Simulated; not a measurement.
# Sb, r2SCAN: a self-consistent calculation at fixed positions

Program: an electronic-structure code (development build), plane waves with its own PAW datasets. The cell is a known structure type with other elements put in, at an estimated volume. It was generated, and needn't be a real material.

## Input

Lengths are in Å, energies in eV and positions fractional. Keys for the starting density, mixing and convergence are left out.

```yaml
crystal:
  lattice:
    - [-2.440296, 2.440296, 2.440296]
    - [2.440296, -2.440296, 2.440296]
    - [2.440296, 2.440296, -2.440296]
  atoms:
    - { symbol: Sb, position: [0.0, 0.0, 0.0] }
kpoints:
  mp_grid: { grid: [5, 5, 5], shift: [0.5, 0.5, 0.5] }
magnetization:
  spin_polarized: false
scf:
  occupations: { method: fermi_dirac }
  lower_state_search: "off"
hamiltonian:
  pseudopotentials: { kind: paw }
  xc: r2scan
basis:
  ecutwfc: 500
```

## Result

- Free energy: -6497.1802 eV per cell, -6497.1802 eV per atom (its zero depends on the PAW datasets)
- Energy extrapolated to zero smearing: -6497.1574 eV per cell
- Valence electrons: 15
- k-points at the start of the run: 10
- Spin: not polarised

Electrons near each atom are the smooth valence density's integral over a sphere (radii in Å: Sb 1.40). The spheres may overlap, only waves up to 11 Å⁻¹ are summed, and the values aren't ionic charges.

| Atom | Electrons |
|---|---|
| Sb 1 | 12.68 |

Long-wave Fourier components of the smooth valence density, as its integral over the cell times exp(-iG·r), in electrons:

| h k l | d, Å | Re | Im |
|---|---|---|---|
| 0 0 1 | 3.451 | 9.71 | 0.00 |
| 0 1 0 | 3.451 | 9.71 | 0.00 |
| 0 1 -1 | 3.451 | 9.71 | 0.00 |
| 1 0 0 | 3.451 | 9.71 | 0.00 |
| 1 0 -1 | 3.451 | 9.71 | 0.00 |
| 1 -1 0 | 3.451 | 9.71 | 0.00 |
| 1 1 -1 | 2.440 | 7.28 | 0.00 |
| 1 -1 1 | 2.440 | 7.28 | 0.00 |
| 1 -1 -1 | 2.440 | 7.28 | 0.00 |
| 0 2 -1 | 1.992 | 5.89 | 0.00 |
| 1 1 0 | 1.992 | 5.89 | 0.00 |
| 1 1 -2 | 1.992 | 5.89 | 0.00 |
| 2 0 -1 | 1.992 | 5.89 | 0.00 |
| 2 -1 0 | 1.992 | 5.89 | 0.00 |

This state isn't known to be the ground state.
